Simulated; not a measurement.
# Fe2Cr4N8, a composed functional: a self-consistent calculation at fixed positions

Program: an electronic-structure code (development build), plane waves with its own PAW datasets. The cell is a known structure type with other elements put in, then strained and with its atoms displaced. It was generated, and needn't be a real material.

## Input

Lengths are in Å, energies in eV and positions fractional. Keys for the starting density, mixing and convergence are left out.

```yaml
crystal:
  lattice:
    - [-0.006918, 4.07691, 3.995983]
    - [4.060447, -0.070986, 4.060051]
    - [4.023994, 4.104524, -0.034533]
  atoms:
    - { symbol: Fe, position: [0.985768, 0.014751, 0.986159] }
    - { symbol: Fe, position: [0.252974, 0.245135, 0.271893] }
    - { symbol: Cr, position: [0.6151, 0.629384, 0.639492] }
    - { symbol: Cr, position: [0.104487, 0.647539, 0.626598] }
    - { symbol: Cr, position: [0.646814, 0.613044, 0.122098] }
    - { symbol: Cr, position: [0.647295, 0.11509, 0.635147] }
    - { symbol: "N", position: [0.370446, 0.40132, 0.417406] }
    - { symbol: "N", position: [0.436897, 0.8606, 0.821832] }
    - { symbol: "N", position: [0.355107, 0.402725, 0.85725] }
    - { symbol: "N", position: [0.869904, 0.381322, 0.875394] }
    - { symbol: "N", position: [0.880874, 0.374848, 0.365905] }
    - { symbol: "N", position: [0.864962, 0.881356, 0.857448] }
    - { symbol: "N", position: [0.378367, 0.832894, 0.397357] }
    - { symbol: "N", position: [0.879349, 0.860761, 0.391556] }
kpoints:
  mp_grid: { grid: [4, 4, 4], shift: [0.0, 0.5, 0.5] }
magnetization:
  spin_polarized: false
scf:
  occupations: { method: fermi_dirac }
  lower_state_search: "off"
hamiltonian:
  pseudopotentials: { kind: paw }
  xc: { exchange: rpbe, correlation: pbe }
basis:
  ecutwfc: 420
```

## Result

- Free energy: -25582.2518 eV per cell, -1827.3037 eV per atom (its zero depends on the PAW datasets)
- Energy extrapolated to zero smearing: -25582.0433 eV per cell
- Valence electrons: 128
- k-points at the start of the run: 32
- Spin: not polarised

Electrons near each atom are the smooth valence density's integral over a sphere (radii in Å: Fe 1.40, Cr 1.40, N 1.02). The spheres may overlap, only waves up to 11 Å⁻¹ are summed, and the values aren't ionic charges.

| Atom | Electrons |
|---|---|
| Fe 1 | 16.68 |
| Fe 2 | 16.45 |
| Cr 3 | 14.87 |
| Cr 4 | 15.06 |
| Cr 5 | 14.35 |
| Cr 6 | 14.60 |
| N 7 | 4.94 |
| N 8 | 5.08 |
| N 9 | 4.87 |
| N 10 | 5.03 |
| N 11 | 4.99 |
| N 12 | 5.17 |
| N 13 | 4.96 |
| N 14 | 4.94 |

Long-wave Fourier components of the smooth valence density, as its integral over the cell times exp(-iG·r), in electrons:

| h k l | d, Å | Re | Im |
|---|---|---|---|
| 0 1 0 | 4.767 | -3.42 | 4.99 |
| 0 0 1 | 4.711 | -6.17 | 8.44 |
| 1 0 0 | 4.669 | -0.70 | 7.66 |
| 1 1 1 | 4.659 | -4.61 | -2.38 |
| 1 0 1 | 4.125 | -1.52 | 4.33 |
| 0 1 1 | 4.045 | -4.36 | 0.73 |
| 1 1 0 | 4.044 | 0.71 | 0.08 |
| 0 1 -1 | 2.923 | 22.2 | -4.54 |
| 1 -1 0 | 2.904 | 22.6 | 3.78 |
| 1 1 2 | 2.873 | 22.1 | 0.91 |
| 1 2 1 | 2.870 | 22.6 | -0.14 |
| 2 1 1 | 2.854 | 21.6 | -2.34 |
| 1 0 -1 | 2.850 | 22.7 | 5.72 |
| 1 -1 1 | 2.504 | 16.3 | -18.6 |

This state isn't known to be the ground state.
